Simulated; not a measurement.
# Rb2SbAgCl6, PBE with spin-orbit coupling: a self-consistent calculation at fixed positions

Program: an electronic-structure code (development build), plane waves with its own PAW datasets. The cell is a known structure type with other elements put in, at an estimated volume. It was generated, and needn't be a real material.

## Input

Lengths are in Å, energies in eV and positions fractional. Keys for the starting density, mixing and convergence are left out.

```yaml
crystal:
  lattice:
    - [0.0, 5.348498, 5.348498]
    - [5.348498, 0.0, 5.348498]
    - [5.348498, 5.348498, 0.0]
  atoms:
    - { symbol: Rb, position: [0.25, 0.25, 0.25] }
    - { symbol: Rb, position: [0.75, 0.75, 0.75] }
    - { symbol: Sb, position: [0.0, 0.0, 0.0] }
    - { symbol: Ag, position: [0.5, 0.5, 0.5] }
    - { symbol: Cl, position: [0.75373, 0.24627, 0.24627] }
    - { symbol: Cl, position: [0.24627, 0.75373, 0.24627] }
    - { symbol: Cl, position: [0.24627, 0.75373, 0.75373] }
    - { symbol: Cl, position: [0.75373, 0.24627, 0.75373] }
    - { symbol: Cl, position: [0.24627, 0.24627, 0.75373] }
    - { symbol: Cl, position: [0.75373, 0.75373, 0.24627] }
kpoints:
  mp_grid: { grid: [3, 3, 3], shift: [0.0, 0.0, 0.0] }
magnetization:
  noncollinear: true
  spin_orbit: true
scf:
  occupations: { method: cold, width: 0.0101 }
hamiltonian:
  pseudopotentials: { kind: paw_fr }
  xc: pbe
basis:
  ecutwfc: 420
```

## Result

- Free energy: -27105.1162 eV per cell, -2710.5116 eV per atom (its zero depends on the PAW datasets)
- Energy extrapolated to zero smearing: -27105.1162 eV per cell
- Valence electrons: 94
- k-points at the start of the run: 4
- Spin: spinor wavefunctions, with every site's spin moment under 0.01 μB

Electrons near each atom are the smooth valence density's integral over a sphere (radii in Å: Rb 1.40, Sb 1.40, Ag 1.40, Cl 1.28). The spheres may overlap, only waves up to 11 Å⁻¹ are summed, and the values aren't ionic charges.

| Atom | Electrons |
|---|---|
| Rb 1 | 7.42 |
| Rb 2 | 7.42 |
| Sb 3 | 12.84 |
| Ag 4 | 17.87 |
| Cl 5 | 6.21 |
| Cl 6 | 6.21 |
| Cl 7 | 6.21 |
| Cl 8 | 6.21 |
| Cl 9 | 6.21 |
| Cl 10 | 6.21 |

Long-wave Fourier components of the smooth valence density, as its integral over the cell times exp(-iG·r), in electrons:

| h k l | d, Å | Re | Im |
|---|---|---|---|
| 0 0 1 | 6.176 | -3.47 | 0.00 |
| 0 1 0 | 6.176 | -3.47 | 0.00 |
| 1 0 0 | 6.176 | -3.47 | 0.00 |
| 1 1 1 | 6.176 | -3.47 | 0.00 |
| 0 1 1 | 5.348 | 26.6 | 0.00 |
| 1 0 1 | 5.348 | 26.6 | 0.00 |
| 1 1 0 | 5.348 | 26.6 | 0.00 |
| 0 1 -1 | 3.782 | 26.1 | 0.00 |
| 1 0 -1 | 3.782 | 26.1 | 0.00 |
| 1 1 2 | 3.782 | 26.1 | 0.00 |
| 1 2 1 | 3.782 | 26.1 | 0.00 |
| 1 -1 0 | 3.782 | 26.1 | 0.00 |
| 2 1 1 | 3.782 | 26.1 | 0.00 |
| 0 1 2 | 3.225 | -4.21 | 0.00 |

This state isn't known to be the ground state.
